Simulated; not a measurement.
# Na2Be2H8, a composed functional: a self-consistent calculation at fixed positions

Program: an electronic-structure code (development build), plane waves with its own PAW datasets. The cell is a known structure type with other elements put in, at an estimated volume. It was generated, and needn't be a real material.

## Input

Lengths are in Å, energies in eV and positions fractional. Keys for the starting density, mixing and convergence are left out.

```yaml
crystal:
  lattice:
    - [0.0, 4.615764, 0.0]
    - [4.615764, 0.0, 0.0]
    - [2.307882, 2.307882, -5.045804]
  atoms:
    - { symbol: Na, position: [0.375, 0.125, 0.75] }
    - { symbol: Na, position: [0.625, 0.875, 0.25] }
    - { symbol: Be, position: [0.875, 0.625, 0.75] }
    - { symbol: Be, position: [0.125, 0.375, 0.25] }
    - { symbol: H, position: [0.6367, 0.3026, 0.92] }
    - { symbol: H, position: [0.8026, 0.4433, 0.42] }
    - { symbol: H, position: [0.9433, 0.7774, 0.92] }
    - { symbol: H, position: [0.2774, 0.1367, 0.42] }
    - { symbol: H, position: [0.3633, 0.6974, 0.08] }
    - { symbol: H, position: [0.1974, 0.5567, 0.58] }
    - { symbol: H, position: [0.0567, 0.2226, 0.08] }
    - { symbol: H, position: [0.7226, 0.8633, 0.58] }
kpoints:
  mp_grid: { grid: [4, 4, 4], shift: [0.0, 0.0, 0.0] }
magnetization:
  spin_polarized: false
scf:
  occupations: { method: cold, width: 0.0725 }
  lower_state_search: "off"
hamiltonian:
  pseudopotentials: { kind: paw }
  xc: { exchange: { b88: 0.81, rpbe: 0.19 }, correlation: pbe }
basis:
  ecutwfc: 420
```

## Result

- Free energy: -3286.9009 eV per cell, -273.9084 eV per atom (its zero depends on the PAW datasets)
- Energy extrapolated to zero smearing: -3286.8991 eV per cell
- Valence electrons: 30
- k-points at the start of the run: 14
- Spin: not polarised

Electrons near each atom are the smooth valence density's integral over a sphere (radii in Å: Na 1.40, Be 1.31, H 0.66). The spheres may overlap, only waves up to 11 Å⁻¹ are summed, and the values aren't ionic charges.

| Atom | Electrons |
|---|---|
| Na 1 | 8.39 |
| Na 2 | 8.39 |
| Be 3 | 1.99 |
| Be 4 | 1.99 |
| H 5 | 0.63 |
| H 6 | 0.63 |
| H 7 | 0.63 |
| H 8 | 0.63 |
| H 9 | 0.63 |
| H 10 | 0.63 |
| H 11 | 0.63 |
| H 12 | 0.63 |

Long-wave Fourier components of the smooth valence density, as its integral over the cell times exp(-iG·r), in electrons:

| h k l | d, Å | Re | Im |
|---|---|---|---|
| 0 1 0 | 4.197 | 8.33 | 0.00 |
| 0 1 1 | 4.197 | 8.33 | 0.00 |
| 1 0 0 | 4.197 | -8.33 | 0.00 |
| 1 0 1 | 4.197 | 8.33 | 0.00 |
| 1 1 0 | 2.740 | -13.6 | 0.00 |
| 1 1 2 | 2.740 | 13.6 | 0.00 |
| 1 -1 1 | 2.740 | 13.6 | 0.00 |
| 1 -1 -1 | 2.740 | -13.6 | 0.00 |
| 0 1 2 | 2.719 | -7.61 | 0.00 |
| 0 1 -1 | 2.719 | -7.61 | 0.00 |
| 1 0 2 | 2.719 | 7.61 | 0.00 |
| 1 0 -1 | 2.719 | -7.61 | 0.00 |
| 0 0 2 | 2.523 | -10.4 | 0.00 |
| 0 2 1 | 2.308 | 9.15 | 0.00 |

This state isn't known to be the ground state.
